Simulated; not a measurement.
# Ir4Lu4Si4, PBE: a self-consistent calculation at fixed positions

Program: an electronic-structure code (development build), plane waves with its own PAW datasets. The cell is strained, with displaced atoms. It was generated, and needn't be a real material.

## Input

Lengths are in Å, energies in eV and positions fractional. Keys for the starting density, mixing and convergence are left out.

```yaml
crystal:
  lattice:
    - [6.637917, 0.0294, -0.047557]
    - [0.018282, 4.236484, 0.025268]
    - [-0.053186, 0.045444, 7.761708]
  atoms:
    - { symbol: Ir, position: [0.338776, 0.26099, 0.440239], spin: 1.0 }
    - { symbol: Ir, position: [0.143505, 0.754732, 0.927145], spin: 1.0 }
    - { symbol: Ir, position: [0.846861, 0.27046, 0.060457], spin: -1.0 }
    - { symbol: Ir, position: [0.66435, 0.765254, 0.551721], spin: -1.0 }
    - { symbol: Lu, position: [0.996043, 0.208291, 0.699864] }
    - { symbol: Lu, position: [0.507188, 0.758133, 0.179331] }
    - { symbol: Lu, position: [0.477731, 0.237683, 0.818016] }
    - { symbol: Lu, position: [0.992875, 0.758802, 0.302393] }
    - { symbol: Si, position: [0.211968, 0.219822, 0.10185] }
    - { symbol: Si, position: [0.295063, 0.780129, 0.630643] }
    - { symbol: Si, position: [0.709236, 0.272182, 0.380631] }
    - { symbol: Si, position: [0.790923, 0.741217, 0.8801] }
kpoints:
  mp_grid: { grid: [3, 4, 3], shift: [0.5, 0.0, 0.0] }
magnetization:
  spin_polarized: true
scf:
  occupations: { method: gaussian, width: 0.0195 }
hamiltonian:
  pseudopotentials: { kind: paw }
  xc: pbe
basis:
  ecutwfc: 420
```

## Result

- Free energy: -109225.7123 eV per cell, -9102.1427 eV per atom (its zero depends on the PAW datasets)
- Energy extrapolated to zero smearing: -109225.7123 eV per cell
- Valence electrons: 184
- k-points at the start of the run: 19
- Spin: collinear, with every site's spin moment under 0.01 μB

Electrons near each atom are the smooth valence density's integral over a sphere (radii in Å: Ir 1.40, Lu 1.40, Si 1.40). The spheres may overlap, only waves up to 11 Å⁻¹ are summed, and the values aren't ionic charges.

| Atom | Electrons |
|---|---|
| Ir 1 | 15.92 |
| Ir 2 | 16.18 |
| Ir 3 | 16.07 |
| Ir 4 | 15.99 |
| Lu 5 | 23.02 |
| Lu 6 | 22.92 |
| Lu 7 | 22.97 |
| Lu 8 | 22.94 |
| Si 9 | 3.65 |
| Si 10 | 3.62 |
| Si 11 | 3.61 |
| Si 12 | 3.71 |

Long-wave Fourier components of the smooth valence density, as its integral over the cell times exp(-iG·r), in electrons:

| h k l | d, Å | Re | Im |
|---|---|---|---|
| 0 0 1 | 7.761 | 4.46 | 1.09 |
| 1 0 0 | 6.637 | 2.37 | 0.15 |
| 1 0 -1 | 5.080 | -5.96 | -2.59 |
| 1 0 1 | 5.009 | 4.41 | 0.29 |
| 0 1 0 | 4.236 | 8.44 | 0.73 |
| 0 0 2 | 3.880 | -20.8 | 2.33 |
| 0 1 1 | 3.737 | 45.9 | 5.13 |
| 0 1 -1 | 3.700 | -50.0 | -6.42 |
| 1 1 0 | 3.585 | -2.38 | 0.46 |
| 1 -1 0 | 3.557 | 7.89 | -2.03 |
| 1 0 -2 | 3.371 | -27.9 | 0.49 |
| 1 0 2 | 3.329 | 16.3 | 3.55 |
| 2 0 0 | 3.319 | 50.5 | 5.88 |
| 1 1 1 | 3.258 | 24.4 | 0.17 |

This state isn't known to be the ground state.
